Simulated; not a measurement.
# Hf2Te2Ge2, r2SCAN0: a self-consistent calculation at fixed positions

Program: an electronic-structure code (development build), plane waves with its own PAW datasets. The cell is strained, with displaced atoms. It was generated, and needn't be a real material.

## Input

Lengths are in Å, energies in eV and positions fractional. Keys for the starting density, mixing and convergence are left out.

```yaml
crystal:
  lattice:
    - [4.103691, 0.036251, 0.089563]
    - [0.036251, 3.838272, 0.001396]
    - [0.196715, 0.003065, 8.813647]
  atoms:
    - { symbol: Hf, position: [0.048974, 0.544172, 0.249359] }
    - { symbol: Hf, position: [0.51492, 0.043278, 0.735788] }
    - { symbol: Te, position: [0.971169, 0.498024, 0.599258] }
    - { symbol: Te, position: [0.442419, 0.037503, 0.383148] }
    - { symbol: Ge, position: [0.052845, 0.048163, 0.982493] }
    - { symbol: Ge, position: [0.513876, 0.523244, 0.998918] }
kpoints:
  mp_grid: { grid: [3, 3, 1], shift: [0, 0, 0] }
magnetization:
  spin_polarized: false
scf:
  occupations: { method: methfessel_paxton, width: 0.0116 }
hamiltonian:
  pseudopotentials: { kind: paw }
  xc: r2scan0
basis:
  ecutwfc: 500
```

## Result

The hybrid ran on the mesh above. Its free energy and density were then corrected to a 5×5×2 mesh, by adding the change that an r2SCAN run showed between the two meshes.

- Free energy: -54054.2769 eV per cell, -9009.0461 eV per atom (its zero depends on the PAW datasets)
- Valence electrons: 112
- k-points at the start of the run: 5
- Spin: not polarised

Electrons near each atom are the smooth valence density's integral over a sphere (radii in Å: Hf 1.40, Te 1.40, Ge 1.40). The spheres may overlap, only waves up to 11 Å⁻¹ are summed, and the values aren't ionic charges.

| Atom | Electrons |
|---|---|
| Hf 1 | 23.75 |
| Hf 2 | 23.73 |
| Te 3 | 14.27 |
| Te 4 | 14.30 |
| Ge 5 | 12.91 |
| Ge 6 | 12.91 |

Long-wave Fourier components of the smooth valence density, as its integral over the cell times exp(-iG·r), in electrons:

| h k l | d, Å | Re | Im |
|---|---|---|---|
| 0 0 1 | 8.807 | 1.34 | 0.17 |
| 0 0 2 | 4.404 | -13.7 | -0.66 |
| 1 0 0 | 4.100 | -0.88 | -9.03 |
| 0 1 0 | 3.838 | -0.67 | -4.34 |
| 1 0 1 | 3.781 | -11.3 | -25.3 |
| 1 0 -1 | 3.656 | 11.2 | 21.9 |
| 0 1 1 | 3.518 | 7.87 | 25.1 |
| 0 1 -1 | 3.518 | -10.2 | -23.5 |
| 1 0 2 | 3.069 | 7.89 | -11.4 |
| 1 0 -2 | 2.937 | -4.07 | 14.1 |
| 0 0 3 | 2.936 | 30.9 | 5.24 |
| 0 1 2 | 2.893 | -0.49 | 14.8 |
| 0 1 -2 | 2.893 | -4.12 | -18.3 |
| 1 1 0 | 2.828 | -30.3 | 4.67 |

This state isn't known to be the ground state.
